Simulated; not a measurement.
# NbO3Ca, PBE +U with spin-orbit coupling: a self-consistent calculation at fixed positions

Program: an electronic-structure code (development build), plane waves with its own PAW datasets. The cell is a known structure type with other elements put in, at an estimated volume. It was generated, and needn't be a real material.

## Input

Lengths are in Å, energies in eV and positions fractional. Keys for the starting density, mixing and convergence are left out.

```yaml
crystal:
  lattice:
    - [4.03621778, 0.0, 0.0]
    - [0.0, 4.03621778, 0.0]
    - [0.0, 0.0, 4.03621778]
  atoms:
    - { symbol: Nb, position: [0.0, 0.0, 0.0] }
    - { symbol: O, position: [0.5, 0.0, 0.0] }
    - { symbol: O, position: [0.0, 0.5, 0.0] }
    - { symbol: O, position: [0.0, 0.0, 0.5] }
    - { symbol: Ca, position: [0.5, 0.5, 0.5] }
kpoints:
  mp_grid: { grid: [5, 5, 5], shift: [0.5, 0.5, 0.5] }
magnetization:
  noncollinear: true
  spin_orbit: true
scf:
  occupations: { method: fermi_dirac, width: 0.0189 }
hamiltonian:
  pseudopotentials: { kind: paw_fr }
  xc: pbe
  hubbard:
    projectors: all-electron-ortho-atomic
    sites: [{ species: Nb, l: d, u: 3.43, j: 0.34 }]
basis:
  ecutwfc: 420
```

## Result

- Free energy: -8075.2449 eV per cell, -1615.0490 eV per atom (its zero depends on the PAW datasets)
- Energy extrapolated to zero smearing: -8075.2437 eV per cell
- Valence electrons: 41
- k-points at the start of the run: 10
- Spin: spinor wavefunctions, with every site's spin moment under 0.01 μB

Electrons near each atom are the smooth valence density's integral over a sphere (radii in Å: Nb 1.40, O 0.95, Ca 1.40). The spheres may overlap, only waves up to 11 Å⁻¹ are summed, and the values aren't ionic charges.

| Atom | Electrons |
|---|---|
| Nb 1 | 12.00 |
| O 2 | 5.75 |
| O 3 | 5.75 |
| O 4 | 5.75 |
| Ca 5 | 8.29 |

Eigenvalues of the Hubbard occupation matrices (spin and orbital together):

- Nb 1 4d: 0.31 0.31 0.31 0.31 0.35 0.35 0.39 0.39 0.39 0.39

Long-wave Fourier components of the smooth valence density, as the integral over the cell of the density times exp(-iG·r), in electrons:

| h k l | d, Å | Re | Im |
|---|---|---|---|
| 0 0 1 | 4.036 | 7.04 | 0.00 |
| 0 1 0 | 4.036 | 7.04 | 0.00 |
| 1 0 0 | 4.036 | 7.04 | 0.00 |
| 0 1 1 | 2.854 | 7.29 | 0.00 |
| 0 1 -1 | 2.854 | 7.29 | 0.00 |
| 1 0 1 | 2.854 | 7.29 | 0.00 |
| 1 0 -1 | 2.854 | 7.29 | 0.00 |
| 1 1 0 | 2.854 | 7.29 | 0.00 |
| 1 -1 0 | 2.854 | 7.29 | 0.00 |
| 1 1 1 | 2.330 | -10.5 | 0.00 |
| 1 1 -1 | 2.330 | -10.5 | 0.00 |
| 1 -1 1 | 2.330 | -10.5 | 0.00 |
| 1 -1 -1 | 2.330 | -10.5 | 0.00 |
| 0 0 2 | 2.018 | 16.6 | 0.00 |

This state isn't known to be the ground state.
